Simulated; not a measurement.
# BaTe, PBE0: a self-consistent calculation at fixed positions

Program: an electronic-structure code (development build), plane waves with its own PAW datasets. The cell matches entry 1010423 of the Crystallography Open Database, at 1.062 times its volume per atom.

## Input

Lengths are in Å, energies in eV and positions fractional. Keys for the starting density, mixing and convergence are left out.

```yaml
crystal:
  lattice:
    - [0.0, 3.479475, 3.479475]
    - [3.479475, 0.0, 3.479475]
    - [3.479475, 3.479475, 0.0]
  atoms:
    - { symbol: Ba, position: [0.0, 0.0, 0.0] }
    - { symbol: Te, position: [0.5, 0.5, 0.5] }
kpoints:
  mp_grid: { grid: [3, 3, 3], shift: [0, 0, 0] }
magnetization:
  spin_polarized: false
scf:
  occupations: { method: fermi_dirac }
hamiltonian:
  pseudopotentials: { kind: paw }
  xc: pbe0
basis:
  ecutwfc: 420
```

## Result

The hybrid ran on the mesh above. Its free energy and density were then corrected to a 5×5×5 mesh, by adding the change that a PBE run showed between the two meshes.

- Free energy: -12940.8674 eV per cell, -6470.4337 eV per atom (its zero depends on the PAW datasets)
- Valence electrons: 26
- k-points at the start of the run: 4
- Spin: not polarised

Electrons near each atom are the smooth valence density's integral over a sphere (radii in Å: Ba 1.40, Te 1.40). The spheres may overlap, only waves up to 11 Å⁻¹ are summed, and the values aren't ionic charges.

| Atom | Electrons |
|---|---|
| Ba 1 | 7.33 |
| Te 2 | 14.22 |

Long-wave Fourier components of the smooth valence density, as its integral over the cell times exp(-iG·r), in electrons:

| h k l | d, Å | Re | Im |
|---|---|---|---|
| 0 0 1 | 4.018 | -6.57 | 0.00 |
| 0 1 0 | 4.018 | -6.57 | 0.00 |
| 1 0 0 | 4.018 | -6.57 | 0.00 |
| 1 1 1 | 4.018 | -6.57 | 0.00 |
| 0 1 1 | 3.479 | 15.0 | 0.00 |
| 1 0 1 | 3.479 | 15.0 | 0.00 |
| 1 1 0 | 3.479 | 15.0 | 0.00 |
| 1 2 1 | 2.460 | 9.83 | 0.00 |
| 2 1 1 | 2.460 | 9.83 | 0.00 |
| 0 1 -1 | 2.460 | 9.83 | 0.00 |
| 1 0 -1 | 2.460 | 9.83 | 0.00 |
| 1 1 2 | 2.460 | 9.83 | 0.00 |
| 1 -1 0 | 2.460 | 9.83 | 0.00 |
| 0 1 2 | 2.098 | -5.02 | 0.00 |

This state isn't known to be the ground state.
